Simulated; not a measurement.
# Mo2In2B2, a composed functional: a self-consistent calculation at fixed positions

Program: an electronic-structure code (development build), plane waves with its own PAW datasets. The cell is a known structure type with other elements put in, then strained and with its atoms displaced. It was generated, and needn't be a real material.

## Input

Lengths are in Å, energies in eV and positions fractional. Keys for the starting density, mixing and convergence are left out.

```yaml
crystal:
  lattice:
    - [3.519814, 0.007331, 0.003885]
    - [1.743947, -7.681127, 0.007463]
    - [-0.003752, 0.002449, -3.4347]
  atoms:
    - { symbol: Mo, position: [0.108627, 0.812839, 0.749228] }
    - { symbol: Mo, position: [0.922605, 0.173011, 0.225685] }
    - { symbol: In, position: [0.321705, 0.400603, 0.732701] }
    - { symbol: In, position: [0.688009, 0.603604, 0.251424] }
    - { symbol: B, position: [0.479454, 0.068879, 0.777834] }
    - { symbol: B, position: [0.547265, 0.921754, 0.246553] }
kpoints:
  mp_grid: { grid: [3, 2, 3], shift: [0, 0, 0] }
magnetization:
  spin_polarized: false
scf:
  occupations: { method: fermi_dirac }
hamiltonian:
  pseudopotentials: { kind: paw }
  xc:
    exchange: pbe
    correlation: pbe
    exx: { coeff: 0.14, omega: 0.292 }
basis:
  ecutwfc: 420
```

## Result

The hybrid ran on the mesh above. Its free energy and density were then corrected to a 5×3×5 mesh, by adding the change that a PBE run showed between the two meshes.

- Free energy: -21424.1096 eV per cell, -3570.6849 eV per atom (its zero depends on the PAW datasets)
- Valence electrons: 60
- k-points at the start of the run: 10
- Spin: not polarised

Electrons near each atom are the smooth valence density's integral over a sphere (radii in Å: Mo 1.40, In 1.40, B 1.15). The spheres may overlap, only waves up to 11 Å⁻¹ are summed, and the values aren't ionic charges.

| Atom | Electrons |
|---|---|
| Mo 1 | 12.43 |
| Mo 2 | 12.40 |
| In 3 | 11.62 |
| In 4 | 11.68 |
| B 5 | 2.61 |
| B 6 | 2.62 |

Long-wave Fourier components of the smooth valence density, as its integral over the cell times exp(-iG·r), in electrons:

| h k l | d, Å | Re | Im |
|---|---|---|---|
| 0 1 0 | 7.685 | -3.44 | 0.87 |
| 0 2 0 | 3.842 | -4.65 | -1.11 |
| 0 0 1 | 3.435 | 0.65 | 0.04 |
| 1 0 0 | 3.434 | 4.53 | -0.97 |
| 1 1 0 | 3.428 | 8.19 | -0.47 |
| 0 1 -1 | 3.137 | 5.43 | -0.10 |
| 0 1 1 | 3.134 | -2.28 | -1.45 |
| 1 -1 0 | 2.907 | 8.71 | 0.31 |
| 1 2 0 | 2.896 | 7.56 | -0.56 |
| 0 2 -1 | 2.563 | 19.8 | -1.04 |
| 0 3 0 | 2.562 | -7.45 | -1.78 |
| 0 2 1 | 2.559 | -21.0 | -2.08 |
| 1 0 -1 | 2.431 | -17.0 | 1.88 |
| 1 1 -1 | 2.429 | 19.0 | -2.04 |

This state isn't known to be the ground state.
